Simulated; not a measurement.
# MoO4, r2SCAN: a self-consistent calculation at fixed positions

Program: an electronic-structure code (development build), plane waves with its own PAW datasets. The system is an isolated atom, molecule or cluster in a periodic box.

## Input

Lengths are in Å, energies in eV and positions fractional. Keys for the starting density, mixing and convergence are left out.

```yaml
crystal:
  lattice:
    - [15.064215, 0.0, 0.0]
    - [0.0, 15.064215, 0.0]
    - [0.0, 0.0, 15.064215]
  atoms:
    - { symbol: Mo, position: [0.5, 0.5, 0.5] }
    - { symbol: O, position: [0.638248711, 0.5, 0.5] }
    - { symbol: O, position: [0.5, 0.638248711, 0.5] }
    - { symbol: O, position: [0.361751289, 0.5, 0.5] }
    - { symbol: O, position: [0.5, 0.361751289, 0.5] }
kpoints:
  mp_grid: { grid: [1, 1, 1], shift: [0.0, 0.0, 0.0] }
magnetization:
  spin_polarized: false
scf:
  occupations: { method: cold, width: 0.0833 }
  lower_state_search: "off"
hamiltonian:
  pseudopotentials: { kind: paw }
  xc: r2scan
basis:
  ecutwfc: 500
```

## Result

- Free energy: -7226.8032 eV per cell, -1445.3606 eV per atom (its zero depends on the PAW datasets)
- Energy extrapolated to zero smearing: -7226.8032 eV per cell
- Valence electrons: 38
- k-points at the start of the run: 1
- Spin: not polarised

Electrons near each atom are the smooth valence density's integral over a sphere (radii in Å: Mo 1.40, O 0.95). The spheres may overlap, only waves up to 11 Å⁻¹ are summed, and the values aren't ionic charges.

| Atom | Electrons |
|---|---|
| Mo 1 | 12.18 |
| O 2 | 5.31 |
| O 3 | 5.31 |
| O 4 | 5.31 |
| O 5 | 5.31 |

Long-wave Fourier components of the smooth valence density, as its integral over the cell times exp(-iG·r), in electrons:

| h k l | d, Å | Re | Im |
|---|---|---|---|
| 0 0 1 | 15.064 | -37.3 | 0.00 |
| 0 1 0 | 15.064 | -32.9 | 0.00 |
| 1 0 0 | 15.064 | -32.9 | 0.00 |
| 0 1 1 | 10.652 | 32.3 | 0.00 |
| 0 1 -1 | 10.652 | 32.3 | 0.00 |
| 1 0 1 | 10.652 | 32.3 | 0.00 |
| 1 0 -1 | 10.652 | 32.3 | 0.00 |
| 1 1 0 | 10.652 | 27.9 | 0.00 |
| 1 -1 0 | 10.652 | 27.9 | 0.00 |
| 1 1 1 | 8.697 | -27.4 | 0.00 |
| 1 1 -1 | 8.697 | -27.4 | 0.00 |
| 1 -1 1 | 8.697 | -27.4 | 0.00 |
| 1 -1 -1 | 8.697 | -27.4 | 0.00 |
| 0 0 2 | 7.532 | 35.4 | 0.00 |

This state isn't known to be the ground state.
